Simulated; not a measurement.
# Ti2Fe2O6, PBE +U: a self-consistent calculation at fixed positions

Program: an electronic-structure code (development build), plane waves with its own PAW datasets. The cell is a known structure type with other elements put in, at an estimated volume. It was generated, and needn't be a real material.

## Input

Lengths are in Å, energies in eV and positions fractional. Keys for the starting density, mixing and convergence are left out.

```yaml
crystal:
  lattice:
    - [5.1162019, 0.0, 0.0]
    - [-2.55810045, 4.43076204, 0.0]
    - [0.0, -2.95383834, 4.7411434]
  atoms:
    - { symbol: Ti, position: [0.3602, 0.7204, 0.0806] }
    - { symbol: Ti, position: [0.6398, 0.2796, 0.9194] }
    - { symbol: Fe, position: [0.1478, 0.2956, 0.4434] }
    - { symbol: Fe, position: [0.8522, 0.7044, 0.5566] }
    - { symbol: O, position: [0.5626, 0.5144, 0.7278] }
    - { symbol: O, position: [0.2134, 0.776, 0.7278] }
    - { symbol: O, position: [0.9518, 0.1652, 0.7278] }
    - { symbol: O, position: [0.4374, 0.4856, 0.2722] }
    - { symbol: O, position: [0.7866, 0.224, 0.2722] }
    - { symbol: O, position: [0.0482, 0.8348, 0.2722] }
kpoints:
  mp_grid: { grid: [4, 5, 4], shift: [0.5, 0.0, 0.0] }
magnetization:
  spin_polarized: true
scf:
  occupations: { method: fermi_dirac }
hamiltonian:
  pseudopotentials: { kind: paw }
  xc: pbe
  hubbard:
    projectors: all-electron-ortho-atomic
    sites:
      - { species: Fe, l: d, u_eff: 1.75 }
      - { species: Ti, l: d, u_eff: 3.45 }
basis:
  ecutwfc: 420
```

## Result

- Free energy: -17362.2111 eV per cell, -1736.2211 eV per atom (its zero depends on the PAW datasets)
- Energy extrapolated to zero smearing: -17362.2094 eV per cell
- Valence electrons: 92
- k-points at the start of the run: 40 (the crystal's symmetry wasn't imposed)
- Spin: collinear
- Total spin moment of the cell: about 0.0 μB

Electrons near each atom are the smooth valence density's integral over a sphere (radii in Å: Ti 1.40, Fe 1.40, O 0.95). The spheres may overlap, only waves up to 11 Å⁻¹ are summed, and the values aren't ionic charges. The spin moments are the program's own, from other spheres that don't overlap.

| Atom | Electrons | Spin moment, μB |
|---|---|---|
| Ti 1 | 10.87 | 0.74 |
| Ti 2 | 10.87 | -0.74 |
| Fe 3 | 16.45 | -3.62 |
| Fe 4 | 16.45 | 3.62 |
| O 5 | 5.76 | 0.05 |
| O 6 | 5.75 | 0.05 |
| O 7 | 5.75 | 0.06 |
| O 8 | 5.76 | -0.05 |
| O 9 | 5.75 | -0.05 |
| O 10 | 5.75 | -0.06 |

Long-wave Fourier components of the smooth valence density, as its integral over the cell times exp(-iG·r), in electrons:

| h k l | d, Å | Re | Im |
|---|---|---|---|
| 0 0 1 | 4.741 | -13.4 | 0.00 |
| 1 0 0 | 4.230 | 7.05 | 0.00 |
| 1 -1 0 | 4.230 | 7.06 | 0.00 |
| 0 1 -1 | 4.230 | 7.02 | 0.00 |
| 0 1 0 | 3.761 | -13.4 | 0.00 |
| 1 0 -1 | 3.761 | -13.4 | 0.00 |
| 1 -1 1 | 3.761 | -13.4 | 0.00 |
| 1 0 1 | 2.773 | -28.3 | 0.00 |
| 1 -1 -1 | 2.773 | -28.4 | 0.00 |
| 0 1 -2 | 2.773 | -28.6 | 0.00 |
| 1 1 -1 | 2.558 | 21.5 | 0.00 |
| 1 -2 1 | 2.558 | 21.4 | 0.00 |
| 2 -1 0 | 2.558 | 21.4 | 0.00 |
| 0 1 1 | 2.394 | 1.12 | 0.00 |

This state isn't known to be the ground state.
